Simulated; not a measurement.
# V2O6Ba2, PBE +U: a self-consistent calculation at fixed positions

Program: an electronic-structure code (development build), plane waves with its own PAW datasets. The cell is a known structure type with other elements put in, at an estimated volume. It was generated, and needn't be a real material.

## Input

Lengths are in Å, energies in eV and positions fractional. Keys for the starting density, mixing and convergence are left out.

```yaml
crystal:
  lattice:
    - [3.9964396, 0.0, 0.0]
    - [0.0, 3.9964396, 0.0]
    - [0.0, 0.0, 7.99287921]
  atoms:
    - { symbol: V, position: [0.0, 0.0, 0.0], spin: 1.0 }
    - { symbol: V, position: [0.0, 0.0, 0.5], spin: 1.0 }
    - { symbol: O, position: [0.5, 0.0, 0.0] }
    - { symbol: O, position: [0.5, 0.0, 0.5] }
    - { symbol: O, position: [0.0, 0.5, 0.0] }
    - { symbol: O, position: [0.0, 0.5, 0.5] }
    - { symbol: O, position: [0.0, 0.0, 0.25] }
    - { symbol: O, position: [0.0, 0.0, 0.75] }
    - { symbol: Ba, position: [0.5, 0.5, 0.25] }
    - { symbol: Ba, position: [0.5, 0.5, 0.75] }
kpoints:
  mp_grid: { grid: [5, 5, 3], shift: [0.5, 0.5, 0.0] }
magnetization:
  spin_polarized: true
scf:
  occupations: { method: fermi_dirac }
hamiltonian:
  pseudopotentials: { kind: paw }
  xc: pbe
  hubbard:
    projectors: all-electron-ortho-atomic
    sites: [{ species: V, l: d, u_eff: 3.39 }]
basis:
  ecutwfc: 420
```

## Result

- Free energy: -21133.8003 eV per cell, -2113.3800 eV per atom (its zero depends on the PAW datasets)
- Energy extrapolated to zero smearing: -21133.7721 eV per cell
- Valence electrons: 82
- k-points at the start of the run: 38 (the crystal's symmetry wasn't imposed)
- Spin: collinear
- Total spin moment of the cell: about 2.0 μB

Electrons near each atom are the smooth valence density's integral over a sphere (radii in Å: V 1.40, O 0.95, Ba 1.40). The spheres may overlap, only waves up to 11 Å⁻¹ are summed, and the values aren't ionic charges. The spin moments are the program's own, from other spheres that don't overlap.

| Atom | Electrons | Spin moment, μB |
|---|---|---|
| V 1 | 12.76 | 0.97 |
| V 2 | 12.76 | 0.97 |
| O 3 | 5.69 | -0.08 |
| O 4 | 5.69 | -0.08 |
| O 5 | 5.69 | -0.08 |
| O 6 | 5.69 | -0.08 |
| O 7 | 5.69 | -0.06 |
| O 8 | 5.69 | -0.06 |
| Ba 9 | 7.45 | 0.00 |
| Ba 10 | 7.45 | 0.00 |

Long-wave Fourier components of the smooth valence density, as its integral over the cell times exp(-iG·r), in electrons:

| h k l | d, Å | Re | Im |
|---|---|---|---|
| 0 0 2 | 3.996 | 19.0 | 0.00 |
| 0 1 0 | 3.996 | 19.1 | 0.00 |
| 1 0 0 | 3.996 | 19.1 | 0.00 |
| 0 1 2 | 2.826 | 13.0 | 0.00 |
| 0 1 -2 | 2.826 | 13.0 | 0.00 |
| 1 0 2 | 2.826 | 13.0 | 0.00 |
| 1 0 -2 | 2.826 | 13.0 | 0.00 |
| 1 1 0 | 2.826 | 13.0 | 0.00 |
| 1 -1 0 | 2.826 | 13.0 | 0.00 |
| 1 1 1 | 2.664 | 0.09 | 0.00 |
| 1 1 -1 | 2.664 | 0.09 | 0.00 |
| 1 -1 1 | 2.664 | -0.09 | 0.00 |
| 1 -1 -1 | 2.664 | -0.09 | 0.00 |
| 1 1 2 | 2.307 | -12.1 | 0.00 |

This state isn't known to be the ground state.
